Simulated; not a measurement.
# Mg2Sb2Lu, r2SCAN: a self-consistent calculation at fixed positions

Program: an electronic-structure code (development build), plane waves with its own PAW datasets. The cell is a known structure type with other elements put in, then strained and with its atoms displaced. It was generated, and needn't be a real material.

## Input

Lengths are in Å, energies in eV and positions fractional. Keys for the starting density, mixing and convergence are left out.

```yaml
crystal:
  lattice:
    - [4.692297, -0.048088, -0.07603]
    - [-2.387794, 4.048102, 0.153275]
    - [-0.126663, 0.221724, 7.724666]
  atoms:
    - { symbol: Mg, position: [0.329866, 0.677077, 0.63211] }
    - { symbol: Mg, position: [0.665196, 0.33505, 0.357295] }
    - { symbol: Sb, position: [0.365117, 0.697529, 0.265177] }
    - { symbol: Sb, position: [0.695444, 0.350379, 0.73121] }
    - { symbol: Lu, position: [0.965981, 0.992287, 0.997783] }
kpoints:
  mp_grid: { grid: [5, 5, 3], shift: [0.0, 0.5, 0.5] }
magnetization:
  spin_polarized: false
scf:
  occupations: { method: fermi_dirac }
  lower_state_search: "off"
hamiltonian:
  pseudopotentials: { kind: paw }
  xc: r2scan
basis:
  ecutwfc: 500
```

## Result

- Free energy: -31597.1924 eV per cell, -6319.4385 eV per atom (its zero depends on the PAW datasets)
- Energy extrapolated to zero smearing: -31597.1567 eV per cell
- Valence electrons: 75
- k-points at the start of the run: 38
- Spin: not polarised

Electrons near each atom are the smooth valence density's integral over a sphere (radii in Å: Mg 1.40, Sb 1.40, Lu 1.40). The spheres may overlap, only waves up to 11 Å⁻¹ are summed, and the values aren't ionic charges.

| Atom | Electrons |
|---|---|
| Mg 1 | 8.92 |
| Mg 2 | 8.92 |
| Sb 3 | 13.29 |
| Sb 4 | 13.27 |
| Lu 5 | 22.61 |

Long-wave Fourier components of the smooth valence density, as its integral over the cell times exp(-iG·r), in electrons:

| h k l | d, Å | Re | Im |
|---|---|---|---|
| 0 0 1 | 7.712 | 8.23 | -0.11 |
| 1 -1 0 | 4.085 | -0.62 | 3.29 |
| 0 1 0 | 4.019 | 2.07 | 2.78 |
| 1 0 0 | 4.017 | 0.41 | 6.20 |
| 0 0 2 | 3.856 | -4.12 | -0.10 |
| 1 -1 -1 | 3.697 | 17.5 | 4.04 |
| 0 1 1 | 3.650 | 32.4 | -1.47 |
| 1 0 1 | 3.565 | 16.9 | 7.91 |
| 1 0 -1 | 3.561 | 31.3 | 0.10 |
| 1 -1 1 | 3.528 | 31.9 | 2.41 |
| 0 1 -1 | 3.484 | 16.6 | 2.31 |
| 1 -1 -2 | 2.887 | 18.1 | 1.68 |
| 0 1 2 | 2.865 | 34.1 | 1.08 |
| 1 0 2 | 2.784 | 16.4 | 1.14 |

This state isn't known to be the ground state.
